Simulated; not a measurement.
# Hg4Si2P4, PBE: a self-consistent calculation at fixed positions

Program: an electronic-structure code (development build), plane waves with its own PAW datasets. The cell is a known structure type with other elements put in, then strained and with its atoms displaced. It was generated, and needn't be a real material.

## Input

Lengths are in Å, energies in eV and positions fractional. Keys for the starting density, mixing and convergence are left out.

```yaml
crystal:
  lattice:
    - [0.090533, 0.139457, 5.587995]
    - [6.370511, -3.18917, 2.81323]
    - [6.328811, 3.281621, -2.606812]
  atoms:
    - { symbol: Hg, position: [0.326792, 0.014141, 0.6954] }
    - { symbol: Hg, position: [0.647439, 0.994012, 0.304107] }
    - { symbol: Hg, position: [0.175834, 0.682381, 0.025369] }
    - { symbol: Hg, position: [0.823309, 0.325305, 0.978913] }
    - { symbol: Si, position: [0.2516, 0.51066, 0.499045] }
    - { symbol: Si, position: [0.744059, 0.501792, 0.499042] }
    - { symbol: P, position: [0.35963, 0.72791, 0.437399] }
    - { symbol: P, position: [0.634926, 0.265023, 0.559203] }
    - { symbol: P, position: [0.161005, 0.434369, 0.74152] }
    - { symbol: P, position: [0.861784, 0.56161, 0.262982] }
kpoints:
  mp_grid: { grid: [4, 3, 3], shift: [0.5, 0.0, 0.0] }
magnetization:
  spin_polarized: false
scf:
  occupations: { method: fermi_dirac }
  lower_state_search: "off"
hamiltonian:
  pseudopotentials: { kind: paw }
  xc: pbe
basis:
  ecutwfc: 420
```

## Result

- Free energy: -59541.4932 eV per cell, -5954.1493 eV per atom (its zero depends on the PAW datasets)
- Energy extrapolated to zero smearing: -59541.4162 eV per cell
- Valence electrons: 108
- k-points at the start of the run: 18
- Spin: not polarised

Electrons near each atom are the smooth valence density's integral over a sphere (radii in Å: Hg 1.40, Si 1.40, P 1.39). The spheres may overlap, only waves up to 11 Å⁻¹ are summed, and the values aren't ionic charges.

| Atom | Electrons |
|---|---|
| Hg 1 | 18.44 |
| Hg 2 | 18.44 |
| Hg 3 | 18.45 |
| Hg 4 | 18.45 |
| Si 5 | 5.04 |
| Si 6 | 4.76 |
| P 7 | 5.13 |
| P 8 | 4.89 |
| P 9 | 4.80 |
| P 10 | 4.80 |

Long-wave Fourier components of the smooth valence density, as its integral over the cell times exp(-iG·r), in electrons:

| h k l | d, Å | Re | Im |
|---|---|---|---|
| 0 1 1 | 6.347 | -6.94 | 0.55 |
| 0 0 1 | 5.891 | 9.43 | -0.58 |
| 0 1 0 | 5.826 | 5.99 | -0.41 |
| 1 1 0 | 5.170 | 1.01 | -0.94 |
| 1 0 -1 | 5.050 | -1.03 | -0.92 |
| 1 0 0 | 4.371 | -3.22 | -1.68 |
| 1 1 -1 | 4.161 | -2.52 | -1.31 |
| 1 1 1 | 3.659 | 40.9 | 0.75 |
| 0 1 2 | 3.584 | -30.5 | 0.61 |
| 1 -1 -1 | 3.544 | -40.2 | -3.49 |
| 0 2 1 | 3.541 | -29.6 | 1.99 |
| 1 2 0 | 3.505 | -38.7 | 0.64 |
| 1 0 -2 | 3.456 | 38.4 | 2.71 |
| 1 2 1 | 3.425 | 0.28 | 2.28 |

This state isn't known to be the ground state.
